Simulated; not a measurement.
# Cu2Ir4S8, PBE: a self-consistent calculation at fixed positions

Program: an electronic-structure code (development build), plane waves with its own PAW datasets. The cell matches entry 9009941 of the Crystallography Open Database, at 0.989 times its volume per atom.

## Input

Lengths are in Å, energies in eV and positions fractional. Keys for the starting density, mixing and convergence are left out.

```yaml
crystal:
  lattice:
    - [0.0, 4.905143, 4.905143]
    - [4.905143, 0.0, 4.905143]
    - [4.905143, 4.905143, 0.0]
  atoms:
    - { symbol: Cu, position: [0.0, 0.0, 0.0] }
    - { symbol: Cu, position: [0.25, 0.25, 0.25] }
    - { symbol: Ir, position: [0.625, 0.625, 0.625] }
    - { symbol: Ir, position: [0.125, 0.625, 0.625] }
    - { symbol: Ir, position: [0.625, 0.625, 0.125] }
    - { symbol: Ir, position: [0.625, 0.125, 0.625] }
    - { symbol: S, position: [0.385, 0.385, 0.385] }
    - { symbol: S, position: [0.405, 0.865, 0.865] }
    - { symbol: S, position: [0.385, 0.385, 0.845] }
    - { symbol: S, position: [0.865, 0.405, 0.865] }
    - { symbol: S, position: [0.845, 0.385, 0.385] }
    - { symbol: S, position: [0.865, 0.865, 0.865] }
    - { symbol: S, position: [0.385, 0.845, 0.385] }
    - { symbol: S, position: [0.865, 0.865, 0.405] }
kpoints:
  mp_grid: { grid: [3, 3, 3], shift: [0.0, 0.0, 0.0] }
magnetization:
  spin_polarized: false
scf:
  occupations: { method: fermi_dirac }
  lower_state_search: "off"
hamiltonian:
  pseudopotentials: { kind: paw }
  xc: pbe
basis:
  ecutwfc: 420
```

## Result

- Free energy: -68213.4141 eV per cell, -4872.3867 eV per atom (its zero depends on the PAW datasets)
- Energy extrapolated to zero smearing: -68213.2997 eV per cell
- Valence electrons: 154
- k-points at the start of the run: 4
- Spin: not polarised

Electrons near each atom are the smooth valence density's integral over a sphere (radii in Å: Cu 1.40, Ir 1.40, S 1.32). The spheres may overlap, only waves up to 11 Å⁻¹ are summed, and the values aren't ionic charges.

| Atom | Electrons |
|---|---|
| Cu 1 | 18.73 |
| Cu 2 | 18.73 |
| Ir 3 | 16.31 |
| Ir 4 | 16.31 |
| Ir 5 | 16.31 |
| Ir 6 | 16.31 |
| S 7 | 5.62 |
| S 8 | 5.62 |
| S 9 | 5.62 |
| S 10 | 5.62 |
| S 11 | 5.62 |
| S 12 | 5.62 |
| S 13 | 5.62 |
| S 14 | 5.62 |

Long-wave Fourier components of the smooth valence density, as its integral over the cell times exp(-iG·r), in electrons:

| h k l | d, Å | Re | Im |
|---|---|---|---|
| 0 0 1 | 5.664 | -5.47 | 5.47 |
| 0 1 0 | 5.664 | -5.47 | 5.47 |
| 1 0 0 | 5.664 | -5.47 | 5.47 |
| 1 1 1 | 5.664 | -5.47 | -5.47 |
| 1 2 1 | 3.469 | 31.3 | 0.00 |
| 2 1 1 | 3.469 | 31.3 | 0.00 |
| 0 1 -1 | 3.469 | 31.3 | 0.00 |
| 1 0 -1 | 3.469 | 31.3 | 0.00 |
| 1 1 2 | 3.469 | 31.3 | 0.00 |
| 1 -1 0 | 3.469 | 31.3 | 0.00 |
| 0 1 2 | 2.958 | 27.8 | 27.8 |
| 0 2 1 | 2.958 | 27.8 | 27.8 |
| 1 0 2 | 2.958 | 27.8 | 27.8 |
| 1 1 -1 | 2.958 | 27.8 | -27.8 |

This state isn't known to be the ground state.
